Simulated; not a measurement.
# Mo4Sr2Si4, PBE: a self-consistent calculation at fixed positions

Program: an electronic-structure code (development build), plane waves with its own PAW datasets. The cell is a known structure type with other elements put in, at an estimated volume. It was generated, and needn't be a real material.

## Input

Lengths are in Å, energies in eV and positions fractional. Keys for the starting density, mixing and convergence are left out.

```yaml
crystal:
  lattice:
    - [1.931503, 3.345459, 0.0]
    - [-1.931503, 3.345459, 0.0]
    - [0.0, 0.0, 16.569331]
  atoms:
    - { symbol: Mo, position: [0.33333, 0.33334, 0.1736] }
    - { symbol: Mo, position: [0.66667, 0.66666, 0.6736] }
    - { symbol: Mo, position: [0.33333, 0.33334, 0.3264] }
    - { symbol: Mo, position: [0.66667, 0.66666, 0.8264] }
    - { symbol: Sr, position: [0.0, 0.0, 0.0] }
    - { symbol: Sr, position: [0.0, 0.0, 0.5] }
    - { symbol: Si, position: [0.33333, 0.33334, 0.60916] }
    - { symbol: Si, position: [0.66667, 0.66666, 0.10916] }
    - { symbol: Si, position: [0.33333, 0.33334, 0.89084] }
    - { symbol: Si, position: [0.66667, 0.66666, 0.39084] }
kpoints:
  mp_grid: { grid: [5, 5, 1], shift: [0.0, 0.0, 0.5] }
magnetization:
  spin_polarized: false
scf:
  occupations: { method: fermi_dirac, width: 0.0183 }
  lower_state_search: "off"
hamiltonian:
  pseudopotentials: { kind: paw }
  xc: pbe
basis:
  ecutwfc: 420
```

## Result

- Free energy: -29449.6310 eV per cell, -2944.9631 eV per atom (its zero depends on the PAW datasets)
- Energy extrapolated to zero smearing: -29449.6174 eV per cell
- Valence electrons: 92
- k-points at the start of the run: 5
- Spin: not polarised

Electrons near each atom are the smooth valence density's integral over a sphere (radii in Å: Mo 1.40, Sr 1.40, Si 1.40). The spheres may overlap, only waves up to 11 Å⁻¹ are summed, and the values aren't ionic charges.

| Atom | Electrons |
|---|---|
| Mo 1 | 12.62 |
| Mo 2 | 12.62 |
| Mo 3 | 12.62 |
| Mo 4 | 12.62 |
| Sr 5 | 8.30 |
| Sr 6 | 8.30 |
| Si 7 | 3.67 |
| Si 8 | 3.67 |
| Si 9 | 3.67 |
| Si 10 | 3.67 |

Long-wave Fourier components of the smooth valence density, as its integral over the cell times exp(-iG·r), in electrons:

| h k l | d, Å | Re | Im |
|---|---|---|---|
| 0 0 2 | 8.285 | -9.05 | 0.00 |
| 0 0 4 | 4.142 | -8.77 | 0.00 |
| 1 0 0 | 3.345 | -9.51 | 0.00 |
| 0 1 0 | 3.345 | -9.51 | 0.00 |
| 1 1 0 | 3.345 | -9.51 | 0.00 |
| 1 0 1 | 3.279 | -22.7 | 0.00 |
| 1 0 -1 | 3.279 | 22.7 | 0.00 |
| 0 1 1 | 3.279 | -22.7 | 0.00 |
| 0 1 -1 | 3.279 | 22.7 | 0.00 |
| 1 1 1 | 3.279 | 22.7 | 0.00 |
| 1 1 -1 | 3.279 | -22.7 | 0.00 |
| 1 0 2 | 3.102 | 18.3 | 0.00 |
| 1 0 -2 | 3.102 | 18.3 | 0.00 |
| 0 1 2 | 3.102 | 18.3 | 0.00 |

This state isn't known to be the ground state.
